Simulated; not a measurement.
# Li4Co2Sn2S8, r2SCAN +U: a self-consistent calculation at fixed positions

Program: an electronic-structure code (development build), plane waves with its own PAW datasets. The cell is strained, with displaced atoms. It was generated, and needn't be a real material.

## Input

Lengths are in Å, energies in eV and positions fractional. Keys for the starting density, mixing and convergence are left out.

```yaml
crystal:
  lattice:
    - [6.4957, 0.050309, 0.070331]
    - [0.053284, 6.716065, 0.032686]
    - [0.08974, 0.038644, 7.955571]
  atoms:
    - { symbol: Li, position: [0.324281, 0.161041, 0.464398] }
    - { symbol: Li, position: [0.776655, 0.827877, 0.954293] }
    - { symbol: Li, position: [0.309396, 0.608744, 0.195488] }
    - { symbol: Li, position: [0.824772, 0.345048, 0.724625] }
    - { symbol: Co, position: [0.782669, 0.357264, 0.212554] }
    - { symbol: Co, position: [0.301603, 0.663214, 0.721356] }
    - { symbol: Sn, position: [0.32346, 0.205311, 0.955874] }
    - { symbol: Sn, position: [0.795038, 0.803242, 0.442041] }
    - { symbol: S, position: [0.420713, 0.343618, 0.176614] }
    - { symbol: S, position: [0.94462, 0.685451, 0.707712] }
    - { symbol: S, position: [0.93497, 0.170636, 0.979044] }
    - { symbol: S, position: [0.449501, 0.831386, 0.438545] }
    - { symbol: S, position: [0.416996, 0.827579, 0.950101] }
    - { symbol: S, position: [0.925547, 0.133572, 0.429428] }
    - { symbol: S, position: [0.466366, 0.377803, 0.696197] }
    - { symbol: S, position: [0.961769, 0.66098, 0.212731] }
kpoints:
  mp_grid: { grid: [3, 3, 3], shift: [0.5, 0.5, 0.0] }
magnetization:
  spin_polarized: false
scf:
  occupations: { method: fermi_dirac }
  lower_state_search: "off"
hamiltonian:
  pseudopotentials: { kind: paw }
  xc: r2scan
  hubbard:
    projectors: all-electron-ortho-atomic
    sites: [{ species: Co, l: d, u_eff: 5.87 }]
basis:
  ecutwfc: 500
```

## Result

- Free energy: -30409.6145 eV per cell, -1900.6009 eV per atom (its zero depends on the PAW datasets)
- Energy extrapolated to zero smearing: -30409.4967 eV per cell
- Valence electrons: 122
- k-points at the start of the run: 14
- Spin: not polarised

Electrons near each atom are the smooth valence density's integral over a sphere (radii in Å: Li 1.40, Co 1.39, Sn 1.40, S 1.32). The spheres may overlap, only waves up to 11 Å⁻¹ are summed, and the values aren't ionic charges.

| Atom | Electrons |
|---|---|
| Li 1 | 2.65 |
| Li 2 | 2.79 |
| Li 3 | 3.46 |
| Li 4 | 2.79 |
| Co 5 | 16.24 |
| Co 6 | 16.47 |
| Sn 7 | 12.41 |
| Sn 8 | 12.51 |
| S 9 | 5.73 |
| S 10 | 5.39 |
| S 11 | 5.30 |
| S 12 | 5.41 |
| S 13 | 5.33 |
| S 14 | 5.33 |
| S 15 | 5.41 |
| S 16 | 5.44 |

Eigenvalues of the Hubbard occupation matrices (for one spin):

- Co 5 3d: 0.13 0.70 0.98 0.99 0.99
- Co 6 3d: 0.16 0.69 0.98 0.99 0.99

Long-wave Fourier components of the smooth valence density, as its integral over the cell times exp(-iG·r), in electrons:

| h k l | d, Å | Re | Im |
|---|---|---|---|
| 0 0 1 | 7.954 | 2.74 | -2.29 |
| 0 1 0 | 6.715 | -11.9 | 2.55 |
| 1 0 0 | 6.494 | -3.92 | 1.06 |
| 0 1 1 | 5.155 | -19.2 | -22.0 |
| 0 1 -1 | 5.107 | 13.9 | -21.8 |
| 1 0 1 | 5.085 | 23.9 | -21.6 |
| 1 0 -1 | 4.977 | -33.3 | -2.34 |
| 1 1 0 | 4.705 | 7.11 | 1.52 |
| 1 -1 0 | 4.632 | -3.23 | -0.21 |
| 1 1 1 | 4.090 | -10.9 | -0.14 |
| 1 -1 1 | 4.019 | -14.5 | -5.93 |
| 1 1 -1 | 4.010 | 8.67 | -10.8 |
| 1 -1 -1 | 3.987 | 7.96 | -8.48 |
| 0 0 2 | 3.977 | -10.2 | 0.10 |

A later search on this cell and these settings reached a state 5.5 meV per atom lower, so the state above isn't the ground state.
